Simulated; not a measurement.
# Ba2Cd2Ca2Te6, PBE: a self-consistent calculation at fixed positions

Program: an electronic-structure code (development build), plane waves with its own PAW datasets. The cell is a known structure type with other elements put in, then strained and with its atoms displaced. It was generated, and needn't be a real material.

## Input

Lengths are in Å, energies in eV and positions fractional. Keys for the starting density, mixing and convergence are left out.

```yaml
crystal:
  lattice:
    - [4.61541, 0.029565, 0.000796]
    - [2.258655, -7.715651, -0.065318]
    - [-0.002016, -0.100291, -11.738195]
  atoms:
    - { symbol: Ba, position: [0.777681, 0.486647, 0.736217] }
    - { symbol: Ba, position: [0.234154, 0.509499, 0.24801] }
    - { symbol: Cd, position: [0.001423, 0.000557, 0.008089] }
    - { symbol: Cd, position: [0.968581, 0.015445, 0.508584] }
    - { symbol: Ca, position: [0.483666, 0.044271, 0.755156] }
    - { symbol: Ca, position: [0.549565, 0.911375, 0.259302] }
    - { symbol: Te, position: [0.358127, 0.269155, 0.935655] }
    - { symbol: Te, position: [0.63361, 0.720572, 0.455803] }
    - { symbol: Te, position: [0.64622, 0.706289, 0.060861] }
    - { symbol: Te, position: [0.375425, 0.274887, 0.556629] }
    - { symbol: Te, position: [0.084754, 0.830053, 0.750499] }
    - { symbol: Te, position: [0.895616, 0.171184, 0.255155] }
kpoints:
  mp_grid: { grid: [4, 3, 2], shift: [0.5, 0.5, 0.5] }
magnetization:
  spin_polarized: false
scf:
  occupations: { method: fermi_dirac, width: 0.0791 }
  lower_state_search: "off"
hamiltonian:
  pseudopotentials: { kind: paw }
  xc: pbe
basis:
  ecutwfc: 420
```

## Result

- Free energy: -73933.8181 eV per cell, -6161.1515 eV per atom (its zero depends on the PAW datasets)
- Energy extrapolated to zero smearing: -73933.8180 eV per cell
- Valence electrons: 176
- k-points at the start of the run: 12
- Spin: not polarised

Electrons near each atom are the smooth valence density's integral over a sphere (radii in Å: Ba 1.40, Cd 1.40, Ca 1.40, Te 1.40). The spheres may overlap, only waves up to 11 Å⁻¹ are summed, and the values aren't ionic charges.

| Atom | Electrons |
|---|---|
| Ba 1 | 7.33 |
| Ba 2 | 7.33 |
| Cd 3 | 18.48 |
| Cd 4 | 18.52 |
| Ca 5 | 8.66 |
| Ca 6 | 8.61 |
| Te 7 | 14.16 |
| Te 8 | 14.17 |
| Te 9 | 14.15 |
| Te 10 | 14.16 |
| Te 11 | 14.24 |
| Te 12 | 14.18 |

Long-wave Fourier components of the smooth valence density, as its integral over the cell times exp(-iG·r), in electrons:

| h k l | d, Å | Re | Im |
|---|---|---|---|
| 0 0 1 | 11.737 | -2.17 | 1.50 |
| 0 1 0 | 7.729 | 40.2 | -0.39 |
| 0 1 1 | 6.506 | 2.19 | 3.15 |
| 0 1 -1 | 6.405 | -2.70 | -0.61 |
| 0 0 2 | 5.869 | 18.9 | -3.95 |
| 0 1 2 | 4.713 | 15.3 | -1.42 |
| 0 1 -2 | 4.636 | 9.42 | -2.82 |
| 1 0 0 | 4.438 | 7.79 | 6.45 |
| 1 1 0 | 4.407 | 8.58 | 1.41 |
| 1 0 -1 | 4.158 | -15.9 | -4.55 |
| 1 0 1 | 4.144 | 20.2 | -4.63 |
| 1 1 1 | 4.132 | -17.0 | -3.85 |
| 1 1 -1 | 4.119 | 15.4 | 0.10 |
| 0 0 3 | 3.912 | -1.87 | 1.94 |

This state isn't known to be the ground state.
